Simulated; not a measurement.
# Y3Ag3Mg3, a composed functional: a self-consistent calculation at fixed positions

Program: an electronic-structure code (development build), plane waves with its own PAW datasets. The cell is a slab in vacuum. It was generated, and needn't be a real material.

## Input

Lengths are in Å, energies in eV and positions fractional. Keys for the starting density, mixing and convergence are left out.

```yaml
crystal:
  lattice:
    - [4.199274, 0.0, 0.0]
    - [-0.008134, -7.757017, 0.0]
    - [0.0, 0.0, 16.186066]
  atoms:
    - { symbol: "Y", position: [0.502749, 0.639694, 0.199198] }
    - { symbol: "Y", position: [0.431735, 0.170882, 0.117575] }
    - { symbol: "Y", position: [0.493838, 0.039539, 0.354837] }
    - { symbol: Ag, position: [0.025407, 0.438954, 0.104543] }
    - { symbol: Ag, position: [0.011639, 0.972579, 0.204732] }
    - { symbol: Ag, position: [0.452214, 0.377936, 0.355432] }
    - { symbol: Mg, position: [0.972284, 0.854179, 0.062494] }
    - { symbol: Mg, position: [0.033107, 0.380827, 0.258818] }
    - { symbol: Mg, position: [0.977845, 0.648604, 0.35678] }
kpoints:
  mp_grid: { grid: [4, 3, 1], shift: [0.5, 0.0, 0.0] }
magnetization:
  spin_polarized: false
scf:
  occupations: { method: gaussian, width: 0.13 }
  lower_state_search: "off"
hamiltonian:
  pseudopotentials: { kind: paw }
  xc: { exchange: r2scan, correlation: pbesol }
basis:
  ecutwfc: 500
```

## Result

- Free energy: -40217.1550 eV per cell, -4468.5728 eV per atom (its zero depends on the PAW datasets)
- Energy extrapolated to zero smearing: -40217.1170 eV per cell
- Valence electrons: 120
- k-points at the start of the run: 6
- Spin: not polarised

Electrons near each atom are the smooth valence density's integral over a sphere (radii in Å: Y 1.40, Ag 1.40, Mg 1.40). The spheres may overlap, only waves up to 11 Å⁻¹ are summed, and the values aren't ionic charges.

| Atom | Electrons |
|---|---|
| Y 1 | 8.77 |
| Y 2 | 8.80 |
| Y 3 | 8.72 |
| Ag 4 | 18.19 |
| Ag 5 | 18.20 |
| Ag 6 | 18.21 |
| Mg 7 | 8.86 |
| Mg 8 | 9.30 |
| Mg 9 | 8.85 |

Long-wave Fourier components of the smooth valence density, as the integral over the cell of the density times exp(-iG·r), in electrons:

| h k l | d, Å | Re | Im |
|---|---|---|---|
| 0 0 1 | 16.186 | 15.7 | -91.1 |
| 0 0 2 | 8.093 | -29.1 | -12.1 |
| 0 1 0 | 7.757 | -11.0 | -10.9 |
| 0 1 1 | 6.995 | -4.27 | 11.0 |
| 0 1 -1 | 6.995 | 13.5 | -4.46 |
| 0 1 2 | 5.600 | 2.95 | -5.47 |
| 0 1 -2 | 5.600 | -5.05 | 10.7 |
| 0 0 3 | 5.395 | 4.61 | -19.1 |
| 0 1 3 | 4.429 | -17.7 | 6.67 |
| 0 1 -3 | 4.429 | -5.19 | -15.5 |
| 1 0 0 | 4.199 | 19.2 | -10.4 |
| 1 0 1 | 4.065 | 15.6 | -13.7 |
| 1 0 -1 | 4.065 | 32.4 | 12.4 |
| 0 0 4 | 4.046 | -30.3 | -12.3 |

This state isn't known to be the ground state.
